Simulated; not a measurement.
# CsSb, PBE: a self-consistent calculation at fixed positions

Program: an electronic-structure code (development build), plane waves with its own PAW datasets. The cell is a known structure type with other elements put in, at an estimated volume. It was generated, and needn't be a real material.

## Input

Lengths are in Å, energies in eV and positions fractional. Keys for the starting density, mixing and convergence are left out.

```yaml
crystal:
  lattice:
    - [0.0, 3.350251, 3.350251]
    - [3.350251, 0.0, 3.350251]
    - [3.350251, 3.350251, 0.0]
  atoms:
    - { symbol: Cs, position: [0.0, 0.0, 0.0] }
    - { symbol: Sb, position: [0.5, 0.5, 0.5] }
kpoints:
  mp_grid: { grid: [5, 5, 5], shift: [0.0, 0.0, 0.0] }
magnetization:
  spin_polarized: false
scf:
  occupations: { method: fermi_dirac, width: 0.0147 }
  lower_state_search: "off"
hamiltonian:
  pseudopotentials: { kind: paw }
  xc: pbe
basis:
  ecutwfc: 420
```

## Result

- Free energy: -12153.5771 eV per cell, -6076.7886 eV per atom (its zero depends on the PAW datasets)
- Energy extrapolated to zero smearing: -12153.5763 eV per cell
- Valence electrons: 24
- k-points at the start of the run: 10
- Spin: not polarised

Electrons near each atom are the smooth valence density's integral over a sphere (radii in Å: Cs 1.40, Sb 1.40). The spheres may overlap, only waves up to 11 Å⁻¹ are summed, and the values aren't ionic charges.

| Atom | Electrons |
|---|---|
| Cs 1 | 6.75 |
| Sb 2 | 13.07 |

Long-wave Fourier components of the smooth valence density, as its integral over the cell times exp(-iG·r), in electrons:

| h k l | d, Å | Re | Im |
|---|---|---|---|
| 0 1 0 | 3.869 | -6.17 | 0.00 |
| 1 0 0 | 3.869 | -6.17 | 0.00 |
| 1 1 1 | 3.869 | -6.17 | 0.00 |
| 0 0 1 | 3.869 | -6.17 | 0.00 |
| 0 1 1 | 3.350 | 13.3 | 0.00 |
| 1 0 1 | 3.350 | 13.3 | 0.00 |
| 1 1 0 | 3.350 | 13.3 | 0.00 |
| 1 1 2 | 2.369 | 8.58 | 0.00 |
| 1 2 1 | 2.369 | 8.58 | 0.00 |
| 1 -1 0 | 2.369 | 8.58 | 0.00 |
| 2 1 1 | 2.369 | 8.58 | 0.00 |
| 0 1 -1 | 2.369 | 8.58 | 0.00 |
| 1 0 -1 | 2.369 | 8.58 | 0.00 |
| 2 2 1 | 2.020 | -5.24 | 0.00 |

This state isn't known to be the ground state.
